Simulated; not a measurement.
# O2N4H8C2, PBEsol: a self-consistent calculation at fixed positions

Program: an electronic-structure code (development build), plane waves with its own PAW datasets. The cell matches entry 1566520 of the Crystallography Open Database, at 1.037 times its volume per atom.

## Input

Lengths are in Å, energies in eV and positions fractional. Keys for the starting density, mixing and convergence are left out.

```yaml
crystal:
  lattice:
    - [5.645663, 0.0, 0.0]
    - [0.0, 5.645663, 0.0]
    - [0.0, 0.0, 4.742842]
  atoms:
    - { symbol: O, position: [0.0, 0.5, 0.59621] }
    - { symbol: O, position: [0.5, 0.0, 0.40379] }
    - { symbol: "N", position: [0.14475, 0.64475, 0.17853] }
    - { symbol: "N", position: [0.64475, 0.85525, 0.82147] }
    - { symbol: "N", position: [0.85525, 0.35525, 0.17853] }
    - { symbol: "N", position: [0.35525, 0.14475, 0.82147] }
    - { symbol: H, position: [0.2533, 0.7533, 0.2848] }
    - { symbol: H, position: [0.7533, 0.7467, 0.7152] }
    - { symbol: H, position: [0.7467, 0.2467, 0.2848] }
    - { symbol: H, position: [0.2467, 0.2533, 0.7152] }
    - { symbol: H, position: [0.1431, 0.6431, 0.9673] }
    - { symbol: H, position: [0.6431, 0.8569, 0.0327] }
    - { symbol: H, position: [0.8569, 0.3569, 0.9673] }
    - { symbol: H, position: [0.3569, 0.1431, 0.0327] }
    - { symbol: C, position: [0.0, 0.5, 0.32828] }
    - { symbol: C, position: [0.5, 0.0, 0.67172] }
kpoints:
  mp_grid: { grid: [3, 3, 4], shift: [0.5, 0.5, 0.0] }
magnetization:
  spin_polarized: false
scf:
  occupations: { method: fermi_dirac }
  lower_state_search: "off"
hamiltonian:
  pseudopotentials: { kind: paw }
  xc: pbesol
basis:
  ecutwfc: 420
```

## Result

- Free energy: -3258.3500 eV per cell, -203.6469 eV per atom (its zero depends on the PAW datasets)
- Energy extrapolated to zero smearing: -3258.3500 eV per cell
- Valence electrons: 48
- k-points at the start of the run: 9
- Spin: not polarised

Electrons near each atom are the smooth valence density's integral over a sphere (radii in Å: O 0.95, N 1.02, H 0.66, C 1.06). The spheres may overlap, only waves up to 11 Å⁻¹ are summed, and the values aren't ionic charges.

| Atom | Electrons |
|---|---|
| O 1 | 5.94 |
| O 2 | 5.94 |
| N 3 | 5.63 |
| N 4 | 5.63 |
| N 5 | 5.63 |
| N 6 | 5.63 |
| H 7 | 0.96 |
| H 8 | 0.96 |
| H 9 | 0.96 |
| H 10 | 0.96 |
| H 11 | 0.97 |
| H 12 | 0.97 |
| H 13 | 0.97 |
| H 14 | 0.97 |
| C 15 | 5.50 |
| C 16 | 5.50 |

Long-wave Fourier components of the smooth valence density, as its integral over the cell times exp(-iG·r), in electrons:

| h k l | d, Å | Re | Im |
|---|---|---|---|
| 0 0 1 | 4.743 | -1.85 | 0.00 |
| 1 1 0 | 3.992 | -22.7 | 0.00 |
| 1 -1 0 | 3.992 | -22.7 | 0.00 |
| 0 1 1 | 3.631 | 0.00 | 7.02 |
| 0 1 -1 | 3.631 | 0.00 | -7.02 |
| 1 0 1 | 3.631 | 0.00 | -7.02 |
| 1 0 -1 | 3.631 | 0.00 | 7.02 |
| 1 1 1 | 3.054 | 6.38 | -9.78 |
| 1 1 -1 | 3.054 | 6.38 | 9.78 |
| 1 -1 1 | 3.054 | 6.38 | 9.78 |
| 1 -1 -1 | 3.054 | 6.38 | -9.78 |
| 0 2 0 | 2.823 | 6.75 | 0.00 |
| 2 0 0 | 2.823 | 6.75 | 0.00 |
| 1 2 0 | 2.525 | -10.5 | 0.00 |

This state isn't known to be the ground state.
